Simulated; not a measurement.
# Al3Y3Ga2Pd, r2SCAN: a self-consistent calculation at fixed positions

Program: an electronic-structure code (development build), plane waves with its own PAW datasets. The cell is a known structure type with other elements put in, at an estimated volume. It was generated, and needn't be a real material.

## Input

Lengths are in Å, energies in eV and positions fractional. Keys for the starting density, mixing and convergence are left out.

```yaml
crystal:
  lattice:
    - [6.955413, 0.0, 0.0]
    - [0.0, 6.955413, 0.0]
    - [0.0, 0.0, 4.160875]
  atoms:
    - { symbol: Al, position: [0.2268, 0.0, 0.5] }
    - { symbol: Al, position: [0.7732, 0.7732, 0.5] }
    - { symbol: Al, position: [0.0, 0.2268, 0.5] }
    - { symbol: "Y", position: [0.5963, 0.0, 0.0] }
    - { symbol: "Y", position: [0.4037, 0.4037, 0.0] }
    - { symbol: "Y", position: [0.0, 0.5963, 0.0] }
    - { symbol: Ga, position: [0.33333, 0.66667, 0.5] }
    - { symbol: Ga, position: [0.66667, 0.33333, 0.5] }
    - { symbol: Pd, position: [0.0, 0.0, 0.0] }
kpoints:
  mp_grid: { grid: [3, 3, 4], shift: [0.0, 0.0, 0.5] }
magnetization:
  spin_polarized: false
scf:
  occupations: { method: fermi_dirac, width: 0.0188 }
  lower_state_search: "off"
hamiltonian:
  pseudopotentials: { kind: paw }
  xc: r2scan
basis:
  ecutwfc: 500
```

## Result

- Free energy: -27767.4385 eV per cell, -3085.2709 eV per atom (its zero depends on the PAW datasets)
- Energy extrapolated to zero smearing: -27767.4348 eV per cell
- Valence electrons: 86
- k-points at the start of the run: 8
- Spin: not polarised

Electrons near each atom are the smooth valence density's integral over a sphere (radii in Å: Al 1.40, Y 1.40, Ga 1.40, Pd 1.40). The spheres may overlap, only waves up to 11 Å⁻¹ are summed, and the values aren't ionic charges.

| Atom | Electrons |
|---|---|
| Al 1 | 2.25 |
| Al 2 | 2.02 |
| Al 3 | 2.25 |
| Y 4 | 8.91 |
| Y 5 | 8.97 |
| Y 6 | 8.91 |
| Ga 7 | 12.12 |
| Ga 8 | 12.12 |
| Pd 9 | 17.44 |

Long-wave Fourier components of the smooth valence density, as its integral over the cell times exp(-iG·r), in electrons:

| h k l | d, Å | Re | Im |
|---|---|---|---|
| 0 1 0 | 6.955 | 1.42 | 0.06 |
| 1 0 0 | 6.955 | 1.42 | 0.06 |
| 1 1 0 | 4.918 | 26.3 | 13.8 |
| 1 -1 0 | 4.918 | 1.10 | 0.00 |
| 0 0 1 | 4.161 | 10.4 | 0.00 |
| 0 1 1 | 3.571 | 17.9 | 0.07 |
| 0 1 -1 | 3.571 | 17.9 | 0.07 |
| 1 0 1 | 3.571 | 17.9 | 0.07 |
| 1 0 -1 | 3.571 | 17.9 | 0.07 |
| 0 2 0 | 3.478 | 12.6 | 0.02 |
| 2 0 0 | 3.478 | 12.6 | 0.02 |
| 1 1 1 | 3.177 | -13.2 | 12.6 |
| 1 1 -1 | 3.177 | -13.2 | 12.6 |
| 1 -1 1 | 3.177 | 17.2 | 0.00 |

This state isn't known to be the ground state.
